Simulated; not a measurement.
# CsZn4As3, HSE06: a self-consistent calculation at fixed positions

Program: an electronic-structure code (development build), plane waves with its own PAW datasets. The cell is strained, with displaced atoms. It was generated, and needn't be a real material.

## Input

Lengths are in Å, energies in eV and positions fractional. Keys for the starting density, mixing and convergence are left out.

```yaml
crystal:
  lattice:
    - [4.110627, -0.049087, -0.081762]
    - [-0.049087, 4.210521, -0.022794]
    - [-0.206826, -0.057661, 10.406866]
  atoms:
    - { symbol: Cs, position: [0.008386, 0.041941, 0.487892] }
    - { symbol: Zn, position: [0.97502, 0.490765, 0.160839] }
    - { symbol: Zn, position: [0.506068, 0.991335, 0.134944] }
    - { symbol: Zn, position: [0.988369, 0.573147, 0.831399] }
    - { symbol: Zn, position: [0.596764, 0.987294, 0.851086] }
    - { symbol: As, position: [0.519692, 0.524578, 0.304822] }
    - { symbol: As, position: [0.48904, 0.449765, 0.723356] }
    - { symbol: As, position: [0.029651, 0.080755, 0.007116] }
kpoints:
  mp_grid: { grid: [3, 3, 1], shift: [0, 0, 0] }
magnetization:
  spin_polarized: false
scf:
  occupations: { method: cold, width: 0.0281 }
hamiltonian:
  pseudopotentials: { kind: paw }
  xc: hse06
basis:
  ecutwfc: 420
```

## Result

The hybrid ran on the mesh above. Its free energy and density were then corrected to a 5×4×2 mesh, by adding the change that a PBE run showed between the two meshes.

- Free energy: -33525.1783 eV per cell, -4190.6473 eV per atom (its zero depends on the PAW datasets)
- Valence electrons: 102
- k-points at the start of the run: 5
- Spin: not polarised

Electrons near each atom are the smooth valence density's integral over a sphere (radii in Å: Cs 1.40, Zn 1.40, As 1.40). The spheres may overlap, only waves up to 11 Å⁻¹ are summed, and the values aren't ionic charges.

| Atom | Electrons |
|---|---|
| Cs 1 | 6.69 |
| Zn 2 | 11.31 |
| Zn 3 | 11.26 |
| Zn 4 | 11.38 |
| Zn 5 | 11.40 |
| As 6 | 14.09 |
| As 7 | 14.23 |
| As 8 | 14.34 |

Long-wave Fourier components of the smooth valence density, as its integral over the cell times exp(-iG·r), in electrons:

| h k l | d, Å | Re | Im |
|---|---|---|---|
| 0 0 1 | 10.400 | 25.4 | 0.26 |
| 0 0 2 | 5.200 | -17.9 | 2.89 |
| 0 1 0 | 4.209 | -7.26 | -3.98 |
| 1 0 0 | 4.107 | -5.79 | 6.35 |
| 0 1 -1 | 3.918 | 13.7 | -2.19 |
| 0 1 1 | 3.886 | 14.9 | -1.75 |
| 1 0 -1 | 3.873 | 13.0 | 2.59 |
| 1 0 1 | 3.769 | 10.1 | 2.01 |
| 0 0 3 | 3.467 | -12.1 | -9.73 |
| 0 1 -2 | 3.291 | 41.2 | -3.48 |
| 1 0 -2 | 3.288 | 32.2 | -2.83 |
| 0 1 2 | 3.253 | 28.1 | -9.09 |
| 1 0 2 | 3.162 | 21.3 | -6.94 |
| 1 -1 0 | 2.976 | 1.82 | 2.67 |

This state isn't known to be the ground state.
